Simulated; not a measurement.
# CsHgBr3, RPBE with spin-orbit coupling: a self-consistent calculation at fixed positions

Program: an electronic-structure code (development build), plane waves with its own PAW datasets. The cell is strained, with displaced atoms. It was generated, and needn't be a real material.

## Input

Lengths are in Å, energies in eV and positions fractional. Keys for the starting density, mixing and convergence are left out.

```yaml
crystal:
  lattice:
    - [5.875818, -0.003162, 0.02628]
    - [-0.003162, 5.87498, -0.016646]
    - [0.02628, -0.016646, 5.820134]
  atoms:
    - { symbol: Cs, position: [0.015406, 0.958938, 0.036621] }
    - { symbol: Hg, position: [0.501969, 0.494839, 0.472684] }
    - { symbol: Br, position: [0.994087, 0.513418, 0.486915] }
    - { symbol: Br, position: [0.504994, 0.997841, 0.473367] }
    - { symbol: Br, position: [0.51158, 0.538371, 0.964962] }
kpoints:
  mp_grid: { grid: [3, 3, 3], shift: [0.5, 0.0, 0.5] }
magnetization:
  noncollinear: true
  spin_orbit: true
scf:
  occupations: { method: gaussian, width: 0.0694 }
hamiltonian:
  pseudopotentials: { kind: paw_fr }
  xc: rpbe
basis:
  ecutwfc: 420
```

## Result

- Free energy: -27927.6579 eV per cell, -5585.5316 eV per atom (its zero depends on the PAW datasets)
- Energy extrapolated to zero smearing: -27927.6579 eV per cell
- Valence electrons: 50
- k-points at the start of the run: 14
- Spin: spinor wavefunctions, with every site's spin moment under 0.01 μB

Electrons near each atom are the smooth valence density's integral over a sphere (radii in Å: Cs 1.40, Hg 1.40, Br 1.40). The spheres may overlap, only waves up to 11 Å⁻¹ are summed, and the values aren't ionic charges.

| Atom | Electrons |
|---|---|
| Cs 1 | 6.69 |
| Hg 2 | 18.33 |
| Br 3 | 6.02 |
| Br 4 | 6.02 |
| Br 5 | 6.02 |

Long-wave Fourier components of the smooth valence density, as its integral over the cell times exp(-iG·r), in electrons:

| h k l | d, Å | Re | Im |
|---|---|---|---|
| 1 0 0 | 5.876 | -16.5 | 0.39 |
| 0 1 0 | 5.875 | -16.5 | 2.99 |
| 0 0 1 | 5.820 | -16.4 | -4.58 |
| 1 -1 0 | 4.157 | 15.3 | -1.98 |
| 1 0 1 | 4.154 | 15.2 | 0.27 |
| 1 1 0 | 4.152 | 15.3 | 0.02 |
| 0 1 -1 | 4.146 | 15.3 | 2.12 |
| 0 1 1 | 4.123 | 15.3 | 2.51 |
| 1 0 -1 | 4.116 | 15.3 | -1.53 |
| 1 -1 1 | 3.399 | -0.21 | -1.31 |
| 1 1 1 | 3.384 | 0.80 | -2.53 |
| 1 1 -1 | 3.377 | -0.11 | 0.59 |
| 1 -1 -1 | 3.366 | 0.75 | 1.68 |
| 2 0 0 | 2.938 | 23.2 | -1.20 |

This state isn't known to be the ground state.
